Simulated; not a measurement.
# Au2Zn2, a composed functional: a self-consistent calculation at fixed positions

Program: an electronic-structure code (development build), plane waves with its own PAW datasets. The cell is strained, with displaced atoms. It was generated, and needn't be a real material.

## Input

Lengths are in Å, energies in eV and positions fractional. Keys for the starting density, mixing and convergence are left out.

```yaml
crystal:
  lattice:
    - [6.36307, 0.003717, -0.077497]
    - [0.001859, 3.155777, -0.009562]
    - [-0.038748, -0.009562, 3.250717]
  atoms:
    - { symbol: Au, position: [0.022334, 0.005377, 0.060832] }
    - { symbol: Au, position: [0.504771, 0.998838, 0.984107] }
    - { symbol: Zn, position: [0.237707, 0.477566, 0.525137] }
    - { symbol: Zn, position: [0.745172, 0.458511, 0.519214] }
kpoints:
  mp_grid: { grid: [3, 6, 6], shift: [0.0, 0.0, 0.5] }
magnetization:
  spin_polarized: false
scf:
  occupations: { method: fermi_dirac }
  lower_state_search: "off"
hamiltonian:
  pseudopotentials: { kind: paw }
  xc: { exchange: r2scan, correlation: pbe }
basis:
  ecutwfc: 500
```

## Result

- Free energy: -32974.3400 eV per cell, -8243.5850 eV per atom (its zero depends on the PAW datasets)
- Energy extrapolated to zero smearing: -32974.3269 eV per cell
- Valence electrons: 62
- k-points at the start of the run: 54
- Spin: not polarised

Electrons near each atom are the smooth valence density's integral over a sphere (radii in Å: Au 1.40, Zn 1.40). The spheres may overlap, only waves up to 11 Å⁻¹ are summed, and the values aren't ionic charges.

| Atom | Electrons |
|---|---|
| Au 1 | 17.94 |
| Au 2 | 17.89 |
| Zn 3 | 11.37 |
| Zn 4 | 11.23 |

Long-wave Fourier components of the smooth valence density, as its integral over the cell times exp(-iG·r), in electrons:

| h k l | d, Å | Re | Im |
|---|---|---|---|
| 1 0 0 | 6.362 | 0.35 | -1.83 |
| 0 0 1 | 3.250 | 6.71 | -0.99 |
| 2 0 0 | 3.181 | 6.89 | -6.06 |
| 0 1 0 | 3.156 | 7.57 | -3.81 |
| 1 0 -1 | 2.923 | -0.93 | 4.15 |
| 1 0 1 | 2.866 | -1.57 | -6.43 |
| 1 1 0 | 2.828 | 0.41 | -1.53 |
| 1 -1 0 | 2.826 | -1.41 | -0.56 |
| 2 0 -1 | 2.301 | 31.1 | 2.97 |
| 0 1 -1 | 2.271 | 29.9 | 6.83 |
| 0 1 1 | 2.257 | 30.2 | -1.66 |
| 2 0 1 | 2.246 | 29.0 | -5.29 |
| 2 1 0 | 2.241 | 29.7 | 1.19 |
| 2 -1 0 | 2.239 | 30.3 | -3.91 |

This state isn't known to be the ground state.
